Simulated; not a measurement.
# Rb2Cu4Br6, PBE: a self-consistent calculation at fixed positions

Program: an electronic-structure code (development build), plane waves with its own PAW datasets. The cell is a known structure type with other elements put in, then strained and with its atoms displaced. It was generated, and needn't be a real material.

## Input

Lengths are in Å, energies in eV and positions fractional. Keys for the starting density, mixing and convergence are left out.

```yaml
crystal:
  lattice:
    - [4.932794, 6.189253, 0.005179]
    - [4.94577, -6.199626, 0.022409]
    - [-0.016247, 0.008112, -5.86444]
  atoms:
    - { symbol: Rb, position: [0.65901, 0.344692, 0.787948] }
    - { symbol: Rb, position: [0.289785, 0.675114, 0.211457] }
    - { symbol: Cu, position: [0.856786, 0.837039, 0.009063] }
    - { symbol: Cu, position: [0.138662, 0.149089, 0.501847] }
    - { symbol: Cu, position: [0.144048, 0.134953, 0.004356] }
    - { symbol: Cu, position: [0.833902, 0.845281, 0.496021] }
    - { symbol: Br, position: [0.141843, 0.895676, 0.765054] }
    - { symbol: Br, position: [0.904395, 0.111046, 0.251427] }
    - { symbol: Br, position: [0.608466, 0.860448, 0.769083] }
    - { symbol: Br, position: [0.385596, 0.160003, 0.264745] }
    - { symbol: Br, position: [0.801019, 0.594878, 0.258207] }
    - { symbol: Br, position: [0.194094, 0.407288, 0.738222] }
kpoints:
  mp_grid: { grid: [3, 3, 3], shift: [0.5, 0.0, 0.0] }
magnetization:
  spin_polarized: false
scf:
  occupations: { method: fermi_dirac }
  lower_state_search: "off"
hamiltonian:
  pseudopotentials: { kind: paw }
  xc: pbe
basis:
  ecutwfc: 420
```

## Result

- Free energy: -49743.2157 eV per cell, -4145.2680 eV per atom (its zero depends on the PAW datasets)
- Energy extrapolated to zero smearing: -49743.2155 eV per cell
- Valence electrons: 136
- k-points at the start of the run: 14
- Spin: not polarised

Electrons near each atom are the smooth valence density's integral over a sphere (radii in Å: Rb 1.40, Cu 1.40, Br 1.40). The spheres may overlap, only waves up to 11 Å⁻¹ are summed, and the values aren't ionic charges.

| Atom | Electrons |
|---|---|
| Rb 1 | 7.44 |
| Rb 2 | 7.43 |
| Cu 3 | 18.46 |
| Cu 4 | 18.63 |
| Cu 5 | 18.61 |
| Cu 6 | 18.43 |
| Br 7 | 6.18 |
| Br 8 | 6.26 |
| Br 9 | 6.13 |
| Br 10 | 6.18 |
| Br 11 | 6.16 |
| Br 12 | 6.14 |

Long-wave Fourier components of the smooth valence density, as its integral over the cell times exp(-iG·r), in electrons:

| h k l | d, Å | Re | Im |
|---|---|---|---|
| 0 1 0 | 7.731 | 41.1 | 2.13 |
| 1 0 0 | 7.716 | 40.7 | -0.73 |
| 1 -1 0 | 6.194 | 67.6 | -2.70 |
| 0 0 1 | 5.864 | 3.22 | -1.72 |
| 1 1 0 | 4.939 | -15.9 | -1.94 |
| 0 1 -1 | 4.686 | -2.81 | 3.77 |
| 1 0 -1 | 4.675 | 0.77 | 2.07 |
| 1 0 1 | 4.663 | -0.14 | -5.17 |
| 0 1 1 | 4.659 | 2.65 | 1.70 |
| 1 -1 1 | 4.264 | -2.18 | -6.81 |
| 1 -1 -1 | 4.253 | -1.63 | -3.58 |
| 0 2 0 | 3.866 | -22.7 | -1.17 |
| 2 0 0 | 3.858 | -29.4 | -4.51 |
| 1 -2 0 | 3.813 | 43.1 | 1.94 |

This state isn't known to be the ground state.
